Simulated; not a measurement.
# Co2Cs3O6, PBE: a self-consistent calculation at fixed positions

Program: an electronic-structure code (development build), plane waves with its own PAW datasets. The cell is a crystal's, with a point defect. It was generated, and needn't be a real material.

## Input

Lengths are in Å, energies in eV and positions fractional. Keys for the starting density, mixing and convergence are left out.

```yaml
crystal:
  lattice:
    - [6.117881, -0.136343, -0.090317]
    - [-3.177017, 5.517202, -0.117179]
    - [-0.103903, -0.215649, 7.154032]
  atoms:
    - { symbol: Co, position: [0.996374, 0.49666, 0.661338] }
    - { symbol: Co, position: [0.513805, 0.514584, 0.005968] }
    - { symbol: Cs, position: [0.642227, 0.005465, 0.840608] }
    - { symbol: Cs, position: [0.999735, 0.643377, 0.162086] }
    - { symbol: Cs, position: [0.339495, 0.347358, 0.492917] }
    - { symbol: O, position: [0.420372, 0.199069, 0.152425] }
    - { symbol: O, position: [0.79906, 0.194256, 0.481956] }
    - { symbol: O, position: [0.772753, 0.577636, 0.815585] }
    - { symbol: O, position: [0.180055, 0.408056, 0.854206] }
    - { symbol: O, position: [0.225974, 0.822311, 0.507534] }
    - { symbol: O, position: [0.583464, 0.771433, 0.193098] }
  symmetry: { detect: false, time_reversal: true }
kpoints:
  mp_grid: { grid: [4, 4, 3], shift: [0.5, 0.5, 0.5] }
magnetization:
  spin_polarized: true
scf:
  occupations: { method: fermi_dirac }
  lower_state_search: "off"
hamiltonian:
  pseudopotentials: { kind: paw }
  xc: pbe
basis:
  ecutwfc: 420
```

## Result

- Free energy: -30660.2520 eV per cell, -2787.2956 eV per atom (its zero depends on the PAW datasets)
- Energy extrapolated to zero smearing: -30660.1502 eV per cell
- Valence electrons: 97
- k-points at the start of the run: 24
- Spin: collinear
- Total spin moment of the cell: about -0.3 μB

Electrons near each atom are the smooth valence density's integral over a sphere (radii in Å: Co 1.39, Cs 1.40, O 0.95). The spheres may overlap, only waves up to 11 Å⁻¹ are summed, and the values aren't ionic charges. The spin moments are the program's own, from other spheres that don't overlap.

| Atom | Electrons | Spin moment, μB |
|---|---|---|
| Co 1 | 16.31 | -2.55 |
| Co 2 | 16.50 | 2.48 |
| Cs 3 | 6.74 | 0.00 |
| Cs 4 | 6.74 | -0.01 |
| Cs 5 | 6.74 | 0.00 |
| O 6 | 5.36 | 0.82 |
| O 7 | 5.35 | -0.82 |
| O 8 | 5.52 | -0.08 |
| O 9 | 5.51 | 0.00 |
| O 10 | 5.33 | -0.88 |
| O 11 | 5.39 | 0.70 |

Long-wave Fourier components of the smooth valence density, as its integral over the cell times exp(-iG·r), in electrons:

| h k l | d, Å | Re | Im |
|---|---|---|---|
| 0 0 1 | 7.142 | 7.54 | 11.7 |
| 0 1 0 | 5.438 | -34.0 | 0.20 |
| 1 -1 0 | 5.434 | -4.92 | 0.40 |
| 1 0 0 | 5.228 | -4.95 | 1.65 |
| 0 1 -1 | 4.459 | -14.0 | 20.6 |
| 1 0 -1 | 4.336 | -19.4 | -9.72 |
| 1 -1 1 | 4.330 | 18.6 | -13.6 |
| 1 -1 -1 | 4.319 | 29.5 | 12.6 |
| 0 1 1 | 4.205 | -6.49 | -8.55 |
| 1 0 1 | 4.110 | -26.1 | 22.2 |
| 0 0 2 | 3.571 | 7.62 | -11.4 |
| 1 -2 0 | 3.182 | -10.4 | 4.51 |
| 0 1 -2 | 3.072 | -6.35 | -13.6 |
| 1 1 0 | 3.058 | -8.98 | 2.12 |

This state isn't known to be the ground state.
